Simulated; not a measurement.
# InNSc3, a composed functional: a self-consistent calculation at fixed positions

Program: an electronic-structure code (development build), plane waves with its own PAW datasets. The cell is a slab in vacuum. It was generated, and needn't be a real material.

## Input

Lengths are in Å, energies in eV and positions fractional. Keys for the starting density, mixing and convergence are left out.

```yaml
crystal:
  lattice:
    - [4.499666, 0.0, 0.0]
    - [-0.090325, -4.485201, 0.0]
    - [0.0, 0.0, 13.001111]
  atoms:
    - { symbol: In, position: [0.979171, 0.976845, 0.243465] }
    - { symbol: "N", position: [0.511765, 0.482548, 0.092592] }
    - { symbol: Sc, position: [0.954428, 0.531747, 0.094871] }
    - { symbol: Sc, position: [0.466657, 0.533837, 0.25194] }
    - { symbol: Sc, position: [0.479906, 0.008213, 0.092137] }
kpoints:
  mp_grid: { grid: [4, 4, 1], shift: [0.5, 0.5, 0.0] }
magnetization:
  spin_polarized: false
scf:
  occupations: { method: fermi_dirac }
  lower_state_search: "off"
hamiltonian:
  pseudopotentials: { kind: paw }
  xc: { exchange: slater, correlation: vwn5 }
basis:
  ecutwfc: 420
```

## Result

- Free energy: -12101.3265 eV per cell, -2420.2653 eV per atom (its zero depends on the PAW datasets)
- Energy extrapolated to zero smearing: -12101.2411 eV per cell
- Valence electrons: 51
- k-points at the start of the run: 8
- Spin: not polarised

Electrons near each atom are the smooth valence density's integral over a sphere (radii in Å: In 1.40, N 1.02, Sc 1.40). The spheres may overlap, only waves up to 11 Å⁻¹ are summed, and the values aren't ionic charges.

| Atom | Electrons |
|---|---|
| In 1 | 11.65 |
| N 2 | 4.88 |
| Sc 3 | 9.81 |
| Sc 4 | 9.63 |
| Sc 5 | 9.68 |

Long-wave Fourier components of the smooth valence density, as its integral over the cell times exp(-iG·r), in electrons:

| h k l | d, Å | Re | Im |
|---|---|---|---|
| 0 0 1 | 13.001 | 22.1 | -37.6 |
| 0 0 2 | 6.501 | -11.8 | -22.7 |
| 1 0 0 | 4.499 | -2.52 | 1.27 |
| 0 1 0 | 4.485 | -2.12 | 3.93 |
| 0 0 3 | 4.334 | -5.10 | -2.25 |
| 1 0 1 | 4.251 | -2.86 | 1.82 |
| 1 0 -1 | 4.251 | -3.92 | 0.94 |
| 0 1 1 | 4.240 | 0.63 | 1.07 |
| 0 1 -1 | 4.240 | -6.43 | 0.19 |
| 1 0 2 | 3.699 | -2.00 | 3.89 |
| 1 0 -2 | 3.699 | -4.99 | -2.06 |
| 0 1 2 | 3.692 | -2.14 | 0.10 |
| 0 1 -2 | 3.692 | -3.62 | -5.48 |
| 0 0 4 | 3.250 | 2.68 | -11.2 |

This state isn't known to be the ground state.
